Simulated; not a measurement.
# Si4Bi4, a composed functional: a self-consistent calculation at fixed positions

Program: an electronic-structure code (development build), plane waves with its own PAW datasets. The cell is a known structure type with other elements put in, at an estimated volume, with no exact symmetry. It was generated, and needn't be a real material.

## Input

Lengths are in Å, energies in eV and positions fractional. Keys for the starting density, mixing and convergence are left out.

```yaml
crystal:
  lattice:
    - [8.29053258, -0.01727716, 0.0607798]
    - [-0.00837853, 3.94273945, 0.00697535]
    - [0.04387777, 0.01038394, 6.00508472]
  atoms:
    - { symbol: Si, position: [0.033992, 0.329397, 0.588409] }
    - { symbol: Si, position: [0.440621, 0.745856, 0.099478] }
    - { symbol: Si, position: [0.506695, 0.269537, 0.857567] }
    - { symbol: Si, position: [0.975862, 0.770948, 0.417028] }
    - { symbol: Bi, position: [0.186264, 0.25506, 0.081449] }
    - { symbol: Bi, position: [0.321437, 0.79377, 0.634305] }
    - { symbol: Bi, position: [0.694581, 0.295905, 0.357332] }
    - { symbol: Bi, position: [0.810393, 0.788492, 0.875792] }
kpoints:
  mp_grid: { grid: [2, 5, 3], shift: [0.0, 0.0, 0.5] }
magnetization:
  spin_polarized: false
scf:
  occupations: { method: fermi_dirac, width: 0.0802 }
  lower_state_search: "off"
hamiltonian:
  pseudopotentials: { kind: paw }
  xc: { exchange: slater, correlation: lyp }
basis:
  ecutwfc: 420
```

## Result

- Free energy: -50264.2003 eV per cell, -6283.0250 eV per atom (its zero depends on the PAW datasets)
- Energy extrapolated to zero smearing: -50264.1535 eV per cell
- Valence electrons: 76
- k-points at the start of the run: 16
- Spin: not polarised

Electrons near each atom are the smooth valence density's integral over a sphere (radii in Å: Si 1.40, Bi 1.40). The spheres may overlap, only waves up to 11 Å⁻¹ are summed, and the values aren't ionic charges.

| Atom | Electrons |
|---|---|
| Si 1 | 3.42 |
| Si 2 | 3.19 |
| Si 3 | 3.22 |
| Si 4 | 3.41 |
| Bi 5 | 12.79 |
| Bi 6 | 12.83 |
| Bi 7 | 12.72 |
| Bi 8 | 12.71 |

Long-wave Fourier components of the smooth valence density, as its integral over the cell times exp(-iG·r), in electrons:

| h k l | d, Å | Re | Im |
|---|---|---|---|
| 1 0 0 | 8.290 | -0.07 | -0.65 |
| 0 0 1 | 6.005 | 2.83 | 2.89 |
| 1 0 1 | 4.897 | 8.40 | -2.43 |
| 1 0 -1 | 4.829 | 1.79 | -1.64 |
| 2 0 0 | 4.145 | -21.8 | 2.11 |
| 0 1 0 | 3.943 | 0.99 | -0.01 |
| 1 -1 0 | 3.566 | 0.56 | -1.41 |
| 1 1 0 | 3.555 | -0.20 | -3.03 |
| 2 0 1 | 3.435 | -18.6 | -1.23 |
| 2 0 -1 | 3.388 | 13.2 | -1.61 |
| 0 1 1 | 3.301 | -18.3 | 2.89 |
| 0 1 -1 | 3.290 | 21.2 | -6.58 |
| 1 1 1 | 3.072 | -19.9 | 0.45 |
| 1 -1 1 | 3.071 | 19.2 | 5.52 |

This state isn't known to be the ground state.
